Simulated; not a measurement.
# Rh6CaAs4, a composed functional +U: a self-consistent calculation at fixed positions

Program: an electronic-structure code (development build), plane waves with its own PAW datasets. The cell is strained, with displaced atoms. It was generated, and needn't be a real material.

## Input

Lengths are in Å, energies in eV and positions fractional. Keys for the starting density, mixing and convergence are left out.

```yaml
crystal:
  lattice:
    - [7.31514, -0.053281, 0.007182]
    - [-3.703713, 6.35314, 0.04392]
    - [0.003745, 0.028607, 3.768354]
  atoms:
    - { symbol: Rh, position: [0.527596, 0.445323, 0.992238] }
    - { symbol: Rh, position: [0.938968, 0.481194, 0.024725] }
    - { symbol: Rh, position: [0.534773, 0.057911, 0.006705] }
    - { symbol: Ca, position: [0.033273, 0.005531, 0.987834] }
    - { symbol: As, position: [0.820019, 0.190195, 0.519054] }
    - { symbol: As, position: [0.35435, 0.190049, 0.52843] }
    - { symbol: As, position: [0.811056, 0.626889, 0.509109] }
    - { symbol: As, position: [0.330394, 0.674104, 0.987536] }
    - { symbol: Rh, position: [0.198065, 0.797742, 0.501482] }
    - { symbol: Rh, position: [0.597849, 0.796008, 0.501679] }
    - { symbol: Rh, position: [0.206228, 0.387839, 0.45276] }
kpoints:
  mp_grid: { grid: [3, 3, 5], shift: [0.5, 0.5, 0.5] }
magnetization:
  spin_polarized: false
scf:
  occupations: { method: fermi_dirac }
  lower_state_search: "off"
hamiltonian:
  pseudopotentials: { kind: paw }
  xc: { exchange: { b88: 0.61, pbe: 0.39 }, correlation: lda }
  hubbard:
    projectors: all-electron-ortho-atomic
    sites: [{ species: As, l: p, u_eff: 3.87 }]
basis:
  ecutwfc: 420
```

## Result

- Free energy: -60214.0685 eV per cell, -5474.0062 eV per atom (its zero depends on the PAW datasets)
- Energy extrapolated to zero smearing: -60213.9692 eV per cell
- Valence electrons: 172
- k-points at the start of the run: 23
- Spin: not polarised

Electrons near each atom are the smooth valence density's integral over a sphere (radii in Å: Rh 1.40, Ca 1.40, As 1.40). The spheres may overlap, only waves up to 11 Å⁻¹ are summed, and the values aren't ionic charges.

| Atom | Electrons |
|---|---|
| Rh 1 | 16.39 |
| Rh 2 | 16.39 |
| Rh 3 | 16.33 |
| Ca 4 | 8.62 |
| As 5 | 14.36 |
| As 6 | 14.70 |
| As 7 | 14.47 |
| As 8 | 14.68 |
| Rh 9 | 16.52 |
| Rh 10 | 16.42 |
| Rh 11 | 16.59 |

Eigenvalues of the Hubbard occupation matrices (for one spin):

- As 5 4p: 0.60 0.61 0.62
- As 6 4p: 0.61 0.63 0.63
- As 7 4p: 0.59 0.62 0.62
- As 8 4p: 0.57 0.58 0.60

Long-wave Fourier components of the smooth valence density, as its integral over the cell times exp(-iG·r), in electrons:

| h k l | d, Å | Re | Im |
|---|---|---|---|
| 1 -1 0 | 6.373 | -13.7 | 1.21 |
| 0 1 0 | 6.325 | -15.2 | 3.12 |
| 1 0 0 | 6.293 | -14.8 | -8.16 |
| 0 0 1 | 3.768 | -15.7 | 0.17 |
| 1 -2 0 | 3.677 | -7.68 | 8.94 |
| 2 -1 0 | 3.657 | -8.32 | -5.94 |
| 1 1 0 | 3.631 | -9.08 | -1.30 |
| 0 1 1 | 3.259 | -9.71 | 1.21 |
| 1 -1 -1 | 3.252 | -17.1 | -7.23 |
| 1 0 1 | 3.246 | -12.5 | -1.13 |
| 1 -1 1 | 3.235 | -10.3 | -4.05 |
| 1 0 -1 | 3.220 | -8.67 | 4.91 |
| 0 1 -1 | 3.216 | -7.99 | -7.14 |
| 2 -2 0 | 3.186 | 2.33 | -13.6 |

This state isn't known to be the ground state.
